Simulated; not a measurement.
# Tm2In2S4O2, a composed functional: a self-consistent calculation at fixed positions

Program: an electronic-structure code (development build), plane waves with its own PAW datasets. The cell is a known structure type with other elements put in, then strained and with its atoms displaced. It was generated, and needn't be a real material.

## Input

Lengths are in Å, energies in eV and positions fractional. Keys for the starting density, mixing and convergence are left out.

```yaml
crystal:
  lattice:
    - [3.980751, 0.127093, 0.001432]
    - [0.126552, 4.104247, 0.032967]
    - [0.004449, 0.102875, 13.054315]
  atoms:
    - { symbol: Tm, position: [0.256517, 0.245633, 0.097209] }
    - { symbol: Tm, position: [0.749497, 0.740775, 0.906047] }
    - { symbol: In, position: [0.246786, 0.241769, 0.616933] }
    - { symbol: In, position: [0.752454, 0.757722, 0.395682] }
    - { symbol: S, position: [0.264913, 0.235407, 0.408303] }
    - { symbol: S, position: [0.74568, 0.745773, 0.587827] }
    - { symbol: S, position: [0.231823, 0.260616, 0.790696] }
    - { symbol: S, position: [0.756796, 0.734236, 0.210325] }
    - { symbol: O, position: [0.742713, 0.228602, 0.004834] }
    - { symbol: O, position: [0.267262, 0.767886, 0.990262] }
kpoints:
  mp_grid: { grid: [5, 5, 2], shift: [0.5, 0.5, 0.5] }
magnetization:
  spin_polarized: false
scf:
  occupations: { method: fermi_dirac }
  lower_state_search: "off"
hamiltonian:
  pseudopotentials: { kind: paw }
  xc: { exchange: rpbe, correlation: lda }
basis:
  ecutwfc: 420
```

## Result

- Free energy: -42184.9637 eV per cell, -4218.4964 eV per atom (its zero depends on the PAW datasets)
- Energy extrapolated to zero smearing: -42184.5188 eV per cell
- Valence electrons: 108
- k-points at the start of the run: 25
- Spin: not polarised

Electrons near each atom are the smooth valence density's integral over a sphere (radii in Å: Tm 1.40, In 1.40, S 1.32, O 0.95). The spheres may overlap, only waves up to 11 Å⁻¹ are summed, and the values aren't ionic charges.

| Atom | Electrons |
|---|---|
| Tm 1 | 20.69 |
| Tm 2 | 20.75 |
| In 3 | 11.40 |
| In 4 | 11.39 |
| S 5 | 5.32 |
| S 6 | 5.36 |
| S 7 | 5.42 |
| S 8 | 5.33 |
| O 9 | 5.64 |
| O 10 | 5.65 |

Long-wave Fourier components of the smooth valence density, as its integral over the cell times exp(-iG·r), in electrons:

| h k l | d, Å | Re | Im |
|---|---|---|---|
| 0 0 1 | 13.053 | 22.7 | 0.43 |
| 0 0 2 | 6.527 | 25.8 | -0.09 |
| 0 0 3 | 4.351 | 6.80 | -0.28 |
| 0 1 0 | 4.098 | 1.28 | -0.02 |
| 1 0 0 | 3.975 | -1.12 | 0.07 |
| 0 1 1 | 3.928 | -5.84 | -1.27 |
| 0 1 -1 | 3.892 | 5.39 | 0.57 |
| 1 0 -1 | 3.803 | 3.55 | -1.07 |
| 1 0 1 | 3.803 | -5.86 | 0.52 |
| 0 1 2 | 3.495 | -38.1 | 1.15 |
| 0 1 -2 | 3.446 | 41.3 | 3.01 |
| 1 0 -2 | 3.395 | 36.0 | 1.69 |
| 1 0 2 | 3.395 | -39.2 | 2.52 |
| 0 0 4 | 3.263 | -30.1 | 3.71 |

This state isn't known to be the ground state.
